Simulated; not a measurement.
# F6Ti2Ni2, PBE: a self-consistent calculation at fixed positions

Program: an electronic-structure code (development build), plane waves with its own PAW datasets. The cell is a known structure type with other elements put in, at an estimated volume. It was generated, and needn't be a real material.

## Input

Lengths are in Å, energies in eV and positions fractional. Keys for the starting density, mixing and convergence are left out.

```yaml
crystal:
  lattice:
    - [2.451908, -4.727178, 0.0]
    - [0.0, 2.999466, -4.400139]
    - [3.330953, 4.727178, 0.0]
  atoms:
    - { symbol: F, position: [0.49, 0.72, 0.64] }
    - { symbol: F, position: [0.28, 0.13, 0.64] }
    - { symbol: F, position: [0.87, 0.51, 0.64] }
    - { symbol: F, position: [0.51, 0.28, 0.36] }
    - { symbol: F, position: [0.72, 0.87, 0.36] }
    - { symbol: F, position: [0.13, 0.49, 0.36] }
    - { symbol: Ti, position: [0.151, 0.849, 0.453] }
    - { symbol: Ti, position: [0.849, 0.151, 0.547] }
    - { symbol: Ni, position: [0.35, 0.65, 0.05] }
    - { symbol: Ni, position: [0.65, 0.35, 0.95] }
kpoints:
  mp_grid: { grid: [4, 4, 4], shift: [0.0, 0.0, 0.5] }
magnetization:
  spin_polarized: false
scf:
  occupations: { method: fermi_dirac }
  lower_state_search: "off"
hamiltonian:
  pseudopotentials: { kind: paw }
  xc: pbe
basis:
  ecutwfc: 420
```

## Result

- Free energy: -21526.0842 eV per cell, -2152.6084 eV per atom (its zero depends on the PAW datasets)
- Energy extrapolated to zero smearing: -21525.8610 eV per cell
- Valence electrons: 102
- k-points at the start of the run: 12
- Spin: not polarised

Electrons near each atom are the smooth valence density's integral over a sphere (radii in Å: F 0.96, Ti 1.40, Ni 1.38). The spheres may overlap, only waves up to 11 Å⁻¹ are summed, and the values aren't ionic charges.

| Atom | Electrons |
|---|---|
| F 1 | 6.77 |
| F 2 | 6.77 |
| F 3 | 6.77 |
| F 4 | 6.77 |
| F 5 | 6.77 |
| F 6 | 6.77 |
| Ti 7 | 11.52 |
| Ti 8 | 11.52 |
| Ni 9 | 17.10 |
| Ni 10 | 17.10 |

Long-wave Fourier components of the smooth valence density, as its integral over the cell times exp(-iG·r), in electrons:

| h k l | d, Å | Re | Im |
|---|---|---|---|
| 0 0 1 | 4.898 | -12.0 | 0.00 |
| 0 1 0 | 4.400 | -14.0 | 0.00 |
| 1 -1 -1 | 4.400 | -14.0 | 0.00 |
| 1 0 0 | 4.400 | -14.0 | 0.00 |
| 1 -1 0 | 3.906 | -13.9 | 0.00 |
| 0 1 1 | 3.906 | -13.9 | 0.00 |
| 1 0 -1 | 3.906 | -13.9 | 0.00 |
| 0 1 -1 | 2.873 | -26.5 | 0.00 |
| 1 0 1 | 2.873 | -26.5 | 0.00 |
| 1 -1 -2 | 2.873 | -26.5 | 0.00 |
| 2 -1 -1 | 2.663 | 25.4 | 0.00 |
| 1 -2 -1 | 2.663 | 25.4 | 0.00 |
| 1 1 0 | 2.663 | 25.4 | 0.00 |
| 1 -1 1 | 2.478 | 4.33 | 0.00 |

This state isn't known to be the ground state.
